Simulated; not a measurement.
# V3Co4Si4, PBE: a self-consistent calculation at fixed positions

Program: an electronic-structure code (development build), plane waves with its own PAW datasets. The cell is a crystal's, with a point defect. It was generated, and needn't be a real material.

## Input

Lengths are in Å, energies in eV and positions fractional. Keys for the starting density, mixing and convergence are left out.

```yaml
crystal:
  lattice:
    - [5.790299, 0.008551, -0.001086]
    - [0.005165, 3.499334, -0.01552]
    - [-0.001251, -0.029587, 6.628949]
  atoms:
    - { symbol: V, position: [0.006408, 0.226415, 0.828535] }
    - { symbol: V, position: [0.46336, 0.731267, 0.321455] }
    - { symbol: V, position: [0.972923, 0.735611, 0.174137] }
    - { symbol: Co, position: [0.152458, 0.237193, 0.441864] }
    - { symbol: Co, position: [0.352953, 0.756568, 0.953666] }
    - { symbol: Co, position: [0.67221, 0.269555, 0.060653] }
    - { symbol: Co, position: [0.843049, 0.722487, 0.557277] }
    - { symbol: Si, position: [0.225882, 0.27442, 0.130198] }
    - { symbol: Si, position: [0.255413, 0.780778, 0.633932] }
    - { symbol: Si, position: [0.739026, 0.288392, 0.352068] }
    - { symbol: Si, position: [0.734684, 0.699375, 0.888862] }
kpoints:
  mp_grid: { grid: [3, 5, 3], shift: [0.0, 0.0, 0.5] }
magnetization:
  spin_polarized: false
scf:
  occupations: { method: fermi_dirac }
  lower_state_search: "off"
hamiltonian:
  pseudopotentials: { kind: paw }
  xc: pbe
basis:
  ecutwfc: 420
```

## Result

- Free energy: -31785.9559 eV per cell, -2889.6324 eV per atom (its zero depends on the PAW datasets)
- Energy extrapolated to zero smearing: -31785.7717 eV per cell
- Valence electrons: 123
- k-points at the start of the run: 23
- Spin: not polarised

Electrons near each atom are the smooth valence density's integral over a sphere (radii in Å: V 1.40, Co 1.39, Si 1.40). The spheres may overlap, only waves up to 11 Å⁻¹ are summed, and the values aren't ionic charges.

| Atom | Electrons |
|---|---|
| V 1 | 12.60 |
| V 2 | 12.65 |
| V 3 | 12.89 |
| Co 4 | 17.43 |
| Co 5 | 17.40 |
| Co 6 | 17.84 |
| Co 7 | 17.17 |
| Si 8 | 4.60 |
| Si 9 | 3.97 |
| Si 10 | 4.63 |
| Si 11 | 4.64 |

Long-wave Fourier components of the smooth valence density, as its integral over the cell times exp(-iG·r), in electrons:

| h k l | d, Å | Re | Im |
|---|---|---|---|
| 0 0 1 | 6.629 | 6.71 | -12.5 |
| 1 0 0 | 5.790 | 12.2 | 0.47 |
| 1 0 -1 | 4.362 | -15.8 | -6.02 |
| 1 0 1 | 4.360 | -16.2 | 11.2 |
| 0 1 0 | 3.499 | -3.85 | 9.05 |
| 0 0 2 | 3.314 | 24.4 | 5.31 |
| 0 1 -1 | 3.106 | -1.42 | -5.88 |
| 0 1 1 | 3.083 | 2.21 | -0.52 |
| 1 1 0 | 2.999 | 1.95 | -15.5 |
| 1 -1 0 | 2.991 | 0.61 | 5.18 |
| 2 0 0 | 2.895 | -0.37 | 6.47 |
| 1 0 -2 | 2.877 | -29.6 | 6.51 |
| 1 0 2 | 2.876 | 21.5 | -5.57 |
| 1 1 -1 | 2.740 | 28.0 | 4.14 |

This state isn't known to be the ground state.
